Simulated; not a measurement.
# Ba2Bi2Zn2, r2SCANh: a self-consistent calculation at fixed positions

Program: an electronic-structure code (development build), plane waves with its own PAW datasets. The cell is a known structure type with other elements put in, then strained and with its atoms displaced. It was generated, and needn't be a real material.

## Input

Lengths are in Å, energies in eV and positions fractional. Keys for the starting density, mixing and convergence are left out.

```yaml
crystal:
  lattice:
    - [2.337351, 4.147332, -0.049095]
    - [-2.271673, 4.109414, -0.06161]
    - [0.027623, -0.141075, 10.286218]
  atoms:
    - { symbol: Ba, position: [0.984986, 0.995169, 0.002809] }
    - { symbol: Ba, position: [0.999646, 0.018256, 0.506466] }
    - { symbol: Bi, position: [0.357973, 0.342448, 0.251616] }
    - { symbol: Bi, position: [0.681817, 0.676828, 0.746122] }
    - { symbol: Zn, position: [0.323418, 0.369174, 0.752748] }
    - { symbol: Zn, position: [0.670555, 0.658608, 0.247285] }
kpoints:
  mp_grid: { grid: [3, 3, 1], shift: [0, 0, 0] }
magnetization:
  spin_polarized: false
scf:
  occupations: { method: fermi_dirac, width: 0.0839 }
hamiltonian:
  pseudopotentials: { kind: paw }
  xc: r2scanh
basis:
  ecutwfc: 500
```

## Result

The hybrid ran on the mesh above. Its free energy and density were then corrected to a 5×5×2 mesh, by adding the change that an r2SCAN run showed between the two meshes.

- Free energy: -43402.9315 eV per cell, -7233.8219 eV per atom (its zero depends on the PAW datasets)
- Valence electrons: 74
- k-points at the start of the run: 5
- Spin: not polarised

Electrons near each atom are the smooth valence density's integral over a sphere (radii in Å: Ba 1.40, Bi 1.40, Zn 1.40). The spheres may overlap, only waves up to 11 Å⁻¹ are summed, and the values aren't ionic charges.

| Atom | Electrons |
|---|---|
| Ba 1 | 7.36 |
| Ba 2 | 7.37 |
| Bi 3 | 13.01 |
| Bi 4 | 13.02 |
| Zn 5 | 11.23 |
| Zn 6 | 11.22 |

Long-wave Fourier components of the smooth valence density, as its integral over the cell times exp(-iG·r), in electrons:

| h k l | d, Å | Re | Im |
|---|---|---|---|
| 0 0 1 | 10.283 | -0.08 | 0.20 |
| 0 0 2 | 5.142 | -31.5 | -1.10 |
| 1 1 0 | 4.127 | -7.40 | 2.48 |
| 1 0 0 | 4.052 | -9.45 | 1.70 |
| 0 1 0 | 3.996 | -11.8 | 1.23 |
| 1 1 -1 | 3.866 | 0.02 | 3.23 |
| 1 1 1 | 3.794 | -0.05 | -0.67 |
| 1 0 -1 | 3.781 | -0.13 | -2.22 |
| 1 0 1 | 3.759 | 0.15 | 2.81 |
| 0 1 -1 | 3.748 | 2.10 | 0.76 |
| 0 1 1 | 3.702 | -2.04 | 0.39 |
| 0 0 3 | 3.428 | 0.03 | 0.32 |
| 1 1 -2 | 3.262 | 24.2 | -1.78 |
| 1 0 -2 | 3.195 | 23.4 | -0.23 |

This state isn't known to be the ground state.
